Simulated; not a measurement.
# Au6Se8P2, LDA: a self-consistent calculation at fixed positions

Program: an electronic-structure code (development build), plane waves with its own PAW datasets. The cell is a known structure type with other elements put in, at an estimated volume. It was generated, and needn't be a real material.

## Input

Lengths are in Å, energies in eV and positions fractional. Keys for the starting density, mixing and convergence are left out.

```yaml
crystal:
  lattice:
    - [7.797929, 0.0, 0.0]
    - [0.0, 6.993356, 0.0]
    - [0.0, 0.0, 6.634409]
  atoms:
    - { symbol: Au, position: [0.0, 0.645, 0.1202] }
    - { symbol: Au, position: [0.5, 0.355, 0.6202] }
    - { symbol: Se, position: [0.0, 0.3068, 0.2818] }
    - { symbol: Se, position: [0.5, 0.6932, 0.7818] }
    - { symbol: Se, position: [0.0, 0.5781, 0.7234] }
    - { symbol: Se, position: [0.5, 0.4219, 0.2234] }
    - { symbol: Se, position: [0.7193, 0.8426, 0.1926] }
    - { symbol: Se, position: [0.7807, 0.1574, 0.6926] }
    - { symbol: Se, position: [0.2807, 0.8426, 0.1926] }
    - { symbol: Se, position: [0.2193, 0.1574, 0.6926] }
    - { symbol: Au, position: [0.72864, 0.20168, 0.07035] }
    - { symbol: Au, position: [0.77136, 0.79832, 0.57035] }
    - { symbol: Au, position: [0.27136, 0.20168, 0.07035] }
    - { symbol: Au, position: [0.22864, 0.79832, 0.57035] }
    - { symbol: P, position: [0.0, 0.3052, 0.5958] }
    - { symbol: P, position: [0.5, 0.6948, 0.0958] }
kpoints:
  mp_grid: { grid: [3, 3, 3], shift: [0.5, 0.0, 0.5] }
magnetization:
  spin_polarized: false
scf:
  occupations: { method: fermi_dirac }
  lower_state_search: "off"
hamiltonian:
  pseudopotentials: { kind: paw }
  xc: lda
basis:
  ecutwfc: 420
```

## Result

- Free energy: -121704.2227 eV per cell, -7606.5139 eV per atom (its zero depends on the PAW datasets)
- Energy extrapolated to zero smearing: -121704.2174 eV per cell
- Valence electrons: 252
- k-points at the start of the run: 8
- Spin: not polarised

Electrons near each atom are the smooth valence density's integral over a sphere (radii in Å: Au 1.40, Se 1.40, P 1.39). The spheres may overlap, only waves up to 11 Å⁻¹ are summed, and the values aren't ionic charges.

| Atom | Electrons |
|---|---|
| Au 1 | 17.83 |
| Au 2 | 17.83 |
| Se 3 | 15.30 |
| Se 4 | 15.30 |
| Se 5 | 15.31 |
| Se 6 | 15.31 |
| Se 7 | 15.28 |
| Se 8 | 15.28 |
| Se 9 | 15.28 |
| Se 10 | 15.28 |
| Au 11 | 17.86 |
| Au 12 | 17.86 |
| Au 13 | 17.86 |
| Au 14 | 17.86 |
| P 15 | 5.74 |
| P 16 | 5.74 |

Long-wave Fourier components of the smooth valence density, as its integral over the cell times exp(-iG·r), in electrons:

| h k l | d, Å | Re | Im |
|---|---|---|---|
| 0 1 0 | 6.993 | -7.22 | 0.00 |
| 1 1 0 | 5.206 | 0.00 | 5.31 |
| 1 -1 0 | 5.206 | 0.00 | -5.31 |
| 1 0 1 | 5.053 | -3.84 | -4.33 |
| 1 0 -1 | 5.053 | -3.84 | 4.33 |
| 0 1 1 | 4.813 | -0.30 | -12.0 |
| 0 1 -1 | 4.813 | 0.30 | -12.0 |
| 1 1 1 | 4.096 | -9.82 | 3.75 |
| 1 1 -1 | 4.096 | -9.82 | -3.75 |
| 1 -1 1 | 4.096 | -9.82 | 3.75 |
| 1 -1 -1 | 4.096 | -9.82 | -3.75 |
| 2 0 0 | 3.899 | -17.4 | 0.00 |
| 0 2 0 | 3.497 | -76.7 | 0.00 |
| 2 1 0 | 3.405 | -84.6 | 0.00 |

This state isn't known to be the ground state.
